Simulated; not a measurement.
# Au, PBE: a self-consistent calculation at fixed positions

Program: an electronic-structure code (development build), plane waves with its own PAW datasets. The system is an isolated atom, molecule or cluster in a periodic box.

## Input

Lengths are in Å, energies in eV and positions fractional. Keys for the starting density, mixing and convergence are left out.

```yaml
crystal:
  lattice:
    - [7.544679, 0.0, 0.0]
    - [0.0, 7.544679, 0.0]
    - [0.0, 0.0, 7.544679]
  atoms:
    - { symbol: Au, position: [0.5, 0.5, 0.5], spin: 1.0 }
kpoints:
  mp_grid: { grid: [1, 1, 1], shift: [0.0, 0.0, 0.0] }
magnetization:
  spin_polarized: true
scf:
  occupations: { method: fermi_dirac }
hamiltonian:
  pseudopotentials: { kind: paw }
  xc: pbe
basis:
  ecutwfc: 420
```

## Result

- Free energy: -13146.3178 eV per cell, -13146.3178 eV per atom (its zero depends on the PAW datasets)
- Energy extrapolated to zero smearing: -13146.3020 eV per cell
- Valence electrons: 19
- k-points at the start of the run: 1
- Spin: collinear
- Total spin moment of the cell: about 0.9 μB

Electrons near each atom are the smooth valence density's integral over a sphere (radii in Å: Au 1.40). The spheres may overlap, only waves up to 11 Å⁻¹ are summed, and the values aren't ionic charges. The spin moments are the program's own, from other spheres that don't overlap.

| Atom | Electrons | Spin moment, μB |
|---|---|---|
| Au 1 | 17.55 | 0.92 |

Long-wave Fourier components of the smooth valence density, as its integral over the cell times exp(-iG·r), in electrons:

| h k l | d, Å | Re | Im |
|---|---|---|---|
| 0 0 1 | 7.545 | -17.5 | 0.00 |
| 0 1 0 | 7.545 | -17.5 | 0.00 |
| 1 0 0 | 7.545 | -17.5 | 0.00 |
| 0 1 1 | 5.335 | 16.1 | 0.00 |
| 0 1 -1 | 5.335 | 16.1 | 0.00 |
| 1 0 1 | 5.335 | 16.1 | 0.00 |
| 1 0 -1 | 5.335 | 16.1 | 0.00 |
| 1 1 0 | 5.335 | 16.1 | 0.00 |
| 1 -1 0 | 5.335 | 16.1 | 0.00 |
| 1 1 1 | 4.356 | -14.9 | 0.00 |
| 1 1 -1 | 4.356 | -14.9 | 0.00 |
| 1 -1 1 | 4.356 | -14.9 | 0.00 |
| 1 -1 -1 | 4.356 | -14.9 | 0.00 |
| 0 0 2 | 3.772 | 13.9 | 0.00 |

This state isn't known to be the ground state.
